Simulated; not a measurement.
# Sm3Sn4Zr4, a composed functional: a self-consistent calculation at fixed positions

Program: an electronic-structure code (development build), plane waves with its own PAW datasets. The cell is a known structure type with other elements put in, then strained and with its atoms displaced. It was generated, and needn't be a real material.

## Input

Lengths are in Å, energies in eV and positions fractional. Keys for the starting density, mixing and convergence are left out.

```yaml
crystal:
  lattice:
    - [0.049908, 7.168217, 0.024411]
    - [4.709869, 0.032186, 0.01037]
    - [2.362659, 3.574045, -7.727664]
  atoms:
    - { symbol: Sm, position: [0.010626, 0.978936, 0.99658] }
    - { symbol: Sm, position: [0.397751, 0.89975, 0.197995] }
    - { symbol: Sm, position: [0.641804, 0.125356, 0.73876] }
    - { symbol: Sn, position: [0.709376, 0.522208, 0.989939] }
    - { symbol: Sn, position: [0.29435, 0.477421, 0.012289] }
    - { symbol: Sn, position: [0.208687, 0.212549, 0.572597] }
    - { symbol: Sn, position: [0.804598, 0.841387, 0.409818] }
    - { symbol: Zr, position: [0.618374, 0.339777, 0.347118] }
    - { symbol: Zr, position: [0.987203, 0.300304, 0.362071] }
    - { symbol: Zr, position: [0.371751, 0.647488, 0.651777] }
    - { symbol: Zr, position: [0.94431, 0.660329, 0.69703] }
kpoints:
  mp_grid: { grid: [3, 4, 3], shift: [0.5, 0.5, 0.5] }
magnetization:
  spin_polarized: false
scf:
  occupations: { method: fermi_dirac }
  lower_state_search: "off"
hamiltonian:
  pseudopotentials: { kind: paw }
  xc: { exchange: { pbe: 0.23, b88: 0.77 }, correlation: pbesol }
basis:
  ecutwfc: 420
```

## Result

- Free energy: -65826.7197 eV per cell, -5984.2472 eV per atom (its zero depends on the PAW datasets)
- Energy extrapolated to zero smearing: -65825.5486 eV per cell
- Valence electrons: 152
- k-points at the start of the run: 18
- Spin: not polarised

Electrons near each atom are the smooth valence density's integral over a sphere (radii in Å: Sm 1.40, Sn 1.40, Zr 1.40). The spheres may overlap, only waves up to 11 Å⁻¹ are summed, and the values aren't ionic charges.

| Atom | Electrons |
|---|---|
| Sm 1 | 13.72 |
| Sm 2 | 13.77 |
| Sm 3 | 13.84 |
| Sn 4 | 12.78 |
| Sn 5 | 12.54 |
| Sn 6 | 12.64 |
| Sn 7 | 12.81 |
| Zr 8 | 10.31 |
| Zr 9 | 10.46 |
| Zr 10 | 10.17 |
| Zr 11 | 10.42 |

Long-wave Fourier components of the smooth valence density, as its integral over the cell times exp(-iG·r), in electrons:

| h k l | d, Å | Re | Im |
|---|---|---|---|
| 0 0 1 | 7.745 | -1.50 | 1.55 |
| 1 0 0 | 6.522 | 0.15 | 5.21 |
| 1 0 1 | 6.488 | -2.95 | -1.69 |
| 0 1 0 | 4.511 | -0.49 | -2.66 |
| 0 1 1 | 4.500 | -6.08 | 4.19 |
| 1 0 -1 | 4.203 | -3.32 | -6.37 |
| 1 0 2 | 4.176 | -12.5 | 2.88 |
| 1 1 1 | 3.961 | -1.13 | -3.73 |
| 1 -1 0 | 3.911 | 9.40 | 0.83 |
| 0 0 2 | 3.872 | 9.10 | -3.89 |
| 2 0 1 | 3.584 | 11.8 | -5.47 |
| 1 1 0 | 3.537 | 3.23 | 2.44 |
| 1 1 2 | 3.516 | 1.08 | 1.11 |
| 1 -1 -1 | 3.491 | 0.93 | -5.89 |

This state isn't known to be the ground state.
